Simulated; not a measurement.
# Os4Te8, PBE: a self-consistent calculation at fixed positions

Program: an electronic-structure code (development build), plane waves with its own PAW datasets. The cell matches entry 5910143 of the Crystallography Open Database, at 0.990 times its volume per atom.

## Input

Lengths are in Å, energies in eV and positions fractional. Keys for the starting density, mixing and convergence are left out.

```yaml
crystal:
  lattice:
    - [6.339143, 0.0, 0.0]
    - [0.0, 6.339143, 0.0]
    - [0.0, 0.0, 6.339143]
  atoms:
    - { symbol: Os, position: [0.0, 0.0, 0.0] }
    - { symbol: Os, position: [0.5, 0.0, 0.5] }
    - { symbol: Os, position: [0.5, 0.5, 0.0] }
    - { symbol: Os, position: [0.0, 0.5, 0.5] }
    - { symbol: Te, position: [0.384, 0.384, 0.384] }
    - { symbol: Te, position: [0.116, 0.616, 0.884] }
    - { symbol: Te, position: [0.884, 0.116, 0.616] }
    - { symbol: Te, position: [0.616, 0.884, 0.116] }
    - { symbol: Te, position: [0.616, 0.616, 0.616] }
    - { symbol: Te, position: [0.884, 0.384, 0.116] }
    - { symbol: Te, position: [0.116, 0.884, 0.384] }
    - { symbol: Te, position: [0.384, 0.116, 0.884] }
kpoints:
  mp_grid: { grid: [3, 3, 3], shift: [0.0, 0.0, 0.0] }
magnetization:
  spin_polarized: false
scf:
  occupations: { method: fermi_dirac }
  lower_state_search: "off"
hamiltonian:
  pseudopotentials: { kind: paw }
  xc: pbe
basis:
  ecutwfc: 420
```

## Result

- Free energy: -101376.5374 eV per cell, -8448.0448 eV per atom (its zero depends on the PAW datasets)
- Energy extrapolated to zero smearing: -101376.5347 eV per cell
- Valence electrons: 192
- k-points at the start of the run: 4
- Spin: not polarised

Electrons near each atom are the smooth valence density's integral over a sphere (radii in Å: Os 1.40, Te 1.40). The spheres may overlap, only waves up to 11 Å⁻¹ are summed, and the values aren't ionic charges.

| Atom | Electrons |
|---|---|
| Os 1 | 15.05 |
| Os 2 | 15.05 |
| Os 3 | 15.05 |
| Os 4 | 15.05 |
| Te 5 | 14.38 |
| Te 6 | 14.38 |
| Te 7 | 14.38 |
| Te 8 | 14.38 |
| Te 9 | 14.38 |
| Te 10 | 14.38 |
| Te 11 | 14.38 |
| Te 12 | 14.38 |

Long-wave Fourier components of the smooth valence density, as its integral over the cell times exp(-iG·r), in electrons:

| h k l | d, Å | Re | Im |
|---|---|---|---|
| 1 1 1 | 3.660 | 7.47 | 0.00 |
| 1 1 -1 | 3.660 | 7.47 | 0.00 |
| 1 -1 1 | 3.660 | 7.47 | 0.00 |
| 1 -1 -1 | 3.660 | 7.47 | 0.00 |
| 0 0 2 | 3.170 | 47.5 | 0.00 |
| 0 2 0 | 3.170 | 47.5 | 0.00 |
| 2 0 0 | 3.170 | 47.5 | 0.00 |
| 0 2 1 | 2.835 | 47.0 | 0.00 |
| 0 2 -1 | 2.835 | -47.0 | 0.00 |
| 1 0 2 | 2.835 | 47.0 | 0.00 |
| 1 0 -2 | 2.835 | -47.0 | 0.00 |
| 2 1 0 | 2.835 | 47.0 | 0.00 |
| 2 -1 0 | 2.835 | -47.0 | 0.00 |
| 1 1 2 | 2.588 | -32.2 | 0.00 |

This state isn't known to be the ground state.
